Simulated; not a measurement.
# Li2Si6Pd2, PBE: a self-consistent calculation at fixed positions

Program: an electronic-structure code (development build), plane waves with its own PAW datasets. The cell is strained, with displaced atoms. It was generated, and needn't be a real material.

## Input

Lengths are in Å, energies in eV and positions fractional. Keys for the starting density, mixing and convergence are left out.

```yaml
crystal:
  lattice:
    - [-1.969471, 2.174643, 5.371724]
    - [4.14315, -0.020505, 0.088383]
    - [-0.041009, 8.230127, 0.168118]
  atoms:
    - { symbol: Li, position: [0.241533, 0.629873, 0.177651] }
    - { symbol: Li, position: [0.255099, 0.645236, 0.690338] }
    - { symbol: Si, position: [0.491233, 0.280813, 0.641602] }
    - { symbol: Si, position: [0.502188, 0.233465, 0.12327] }
    - { symbol: Si, position: [0.501957, 0.748976, 0.848343] }
    - { symbol: Si, position: [0.491874, 0.748893, 0.374439] }
    - { symbol: Pd, position: [0.97347, 0.99122, 0.022115] }
    - { symbol: Pd, position: [0.984157, 0.952616, 0.481872] }
    - { symbol: Si, position: [0.777573, 0.422861, 0.305468] }
    - { symbol: Si, position: [0.78341, 0.366333, 0.795233] }
kpoints:
  mp_grid: { grid: [4, 5, 3], shift: [0.5, 0.5, 0.5] }
magnetization:
  spin_polarized: false
scf:
  occupations: { method: fermi_dirac }
  lower_state_search: "off"
hamiltonian:
  pseudopotentials: { kind: paw }
  xc: pbe
basis:
  ecutwfc: 420
```

## Result

- Free energy: -18165.7589 eV per cell, -1816.5759 eV per atom (its zero depends on the PAW datasets)
- Energy extrapolated to zero smearing: -18165.6761 eV per cell
- Valence electrons: 66
- k-points at the start of the run: 30
- Spin: not polarised

Electrons near each atom are the smooth valence density's integral over a sphere (radii in Å: Li 1.40, Si 1.40, Pd 1.40). The spheres may overlap, only waves up to 11 Å⁻¹ are summed, and the values aren't ionic charges.

| Atom | Electrons |
|---|---|
| Li 1 | 3.04 |
| Li 2 | 3.24 |
| Si 3 | 3.19 |
| Si 4 | 3.05 |
| Si 5 | 3.17 |
| Si 6 | 3.08 |
| Pd 7 | 16.93 |
| Pd 8 | 16.94 |
| Si 9 | 3.20 |
| Si 10 | 3.19 |

Long-wave Fourier components of the smooth valence density, as its integral over the cell times exp(-iG·r), in electrons:

| h k l | d, Å | Re | Im |
|---|---|---|---|
| 0 0 1 | 7.578 | -0.18 | -3.45 |
| 1 0 1 | 5.511 | 0.61 | -3.60 |
| 1 0 0 | 5.367 | 21.3 | 4.17 |
| 0 1 0 | 3.919 | 21.1 | 5.97 |
| 1 0 2 | 3.893 | 21.8 | 3.38 |
| 1 -1 0 | 3.809 | 21.2 | -0.63 |
| 0 0 2 | 3.789 | 19.7 | -1.81 |
| 1 0 -1 | 3.744 | -0.56 | 4.61 |
| 0 1 1 | 3.663 | 1.68 | -6.83 |
| 1 -1 1 | 3.648 | -1.03 | 0.74 |
| 0 1 -1 | 3.324 | 0.08 | -0.19 |
| 1 -1 -1 | 3.202 | 0.27 | 6.83 |
| 1 -1 2 | 2.934 | 24.6 | -1.22 |
| 2 0 1 | 2.913 | -0.16 | -1.48 |

This state isn't known to be the ground state.
